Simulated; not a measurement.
# IrRb2F6, r2SCAN with spin-orbit coupling: a self-consistent calculation at fixed positions

Program: an electronic-structure code (development build), plane waves with its own PAW datasets. The cell matches entry 2216659 of the Crystallography Open Database, at 1.009 times its volume per atom.

## Input

Lengths are in Å, energies in eV and positions fractional. Keys for the starting density, mixing and convergence are left out.

```yaml
crystal:
  lattice:
    - [2.994447, 5.186534, 0.0]
    - [-2.994447, 5.186534, 0.0]
    - [0.0, 0.0, 4.807622]
  atoms:
    - { symbol: Ir, position: [0.0, 0.0, 0.5] }
    - { symbol: Rb, position: [0.6667, 0.6666, 0.20338] }
    - { symbol: Rb, position: [0.3333, 0.3334, 0.79662] }
    - { symbol: F, position: [0.15652, 0.15648, 0.2798] }
    - { symbol: F, position: [0.687, 0.15652, 0.2798] }
    - { symbol: F, position: [0.15648, 0.687, 0.2798] }
    - { symbol: F, position: [0.313, 0.84352, 0.7202] }
    - { symbol: F, position: [0.84352, 0.84348, 0.7202] }
    - { symbol: F, position: [0.84348, 0.313, 0.7202] }
kpoints:
  mp_grid: { grid: [4, 4, 4], shift: [0.0, 0.0, 0.5] }
magnetization:
  noncollinear: true
  spin_orbit: true
scf:
  occupations: { method: methfessel_paxton, width: 0.0174 }
hamiltonian:
  pseudopotentials: { kind: paw_fr }
  xc: r2scan
basis:
  ecutwfc: 500
```

## Result

- Free energy: -23334.7482 eV per cell, -2592.7498 eV per atom (its zero depends on the PAW datasets)
- Energy extrapolated to zero smearing: -23334.7482 eV per cell
- Valence electrons: 77
- k-points at the start of the run: 20
- Spin: spinor wavefunctions, with every site's spin moment under 0.01 μB

Electrons near each atom are the smooth valence density's integral over a sphere (radii in Å: Ir 1.40, Rb 1.40, F 0.96). The spheres may overlap, only waves up to 11 Å⁻¹ are summed, and the values aren't ionic charges.

| Atom | Electrons |
|---|---|
| Ir 1 | 16.53 |
| Rb 2 | 7.45 |
| Rb 3 | 7.45 |
| F 4 | 6.75 |
| F 5 | 6.75 |
| F 6 | 6.75 |
| F 7 | 6.75 |
| F 8 | 6.75 |
| F 9 | 6.75 |

Long-wave Fourier components of the smooth valence density, as its integral over the cell times exp(-iG·r), in electrons:

| h k l | d, Å | Re | Im |
|---|---|---|---|
| 0 1 0 | 5.186 | 16.4 | 0.00 |
| 1 1 0 | 5.186 | 16.4 | 0.00 |
| 1 0 0 | 5.186 | 16.4 | 0.00 |
| 0 0 1 | 4.808 | -16.7 | 0.00 |
| 0 1 1 | 3.526 | -14.3 | 0.00 |
| 0 1 -1 | 3.526 | -13.7 | 0.00 |
| 1 1 1 | 3.526 | -13.7 | 0.00 |
| 1 1 -1 | 3.526 | -14.3 | 0.00 |
| 1 0 1 | 3.526 | -14.3 | 0.00 |
| 1 0 -1 | 3.526 | -13.7 | 0.00 |
| 1 2 0 | 2.994 | 7.43 | -0.01 |
| 1 -1 0 | 2.994 | 7.43 | -0.01 |
| 2 1 0 | 2.994 | 7.43 | 0.01 |
| 0 2 0 | 2.593 | -9.81 | 0.00 |

A later search on this cell and these settings reached a state 13 meV per atom lower, so the state above isn't the ground state.
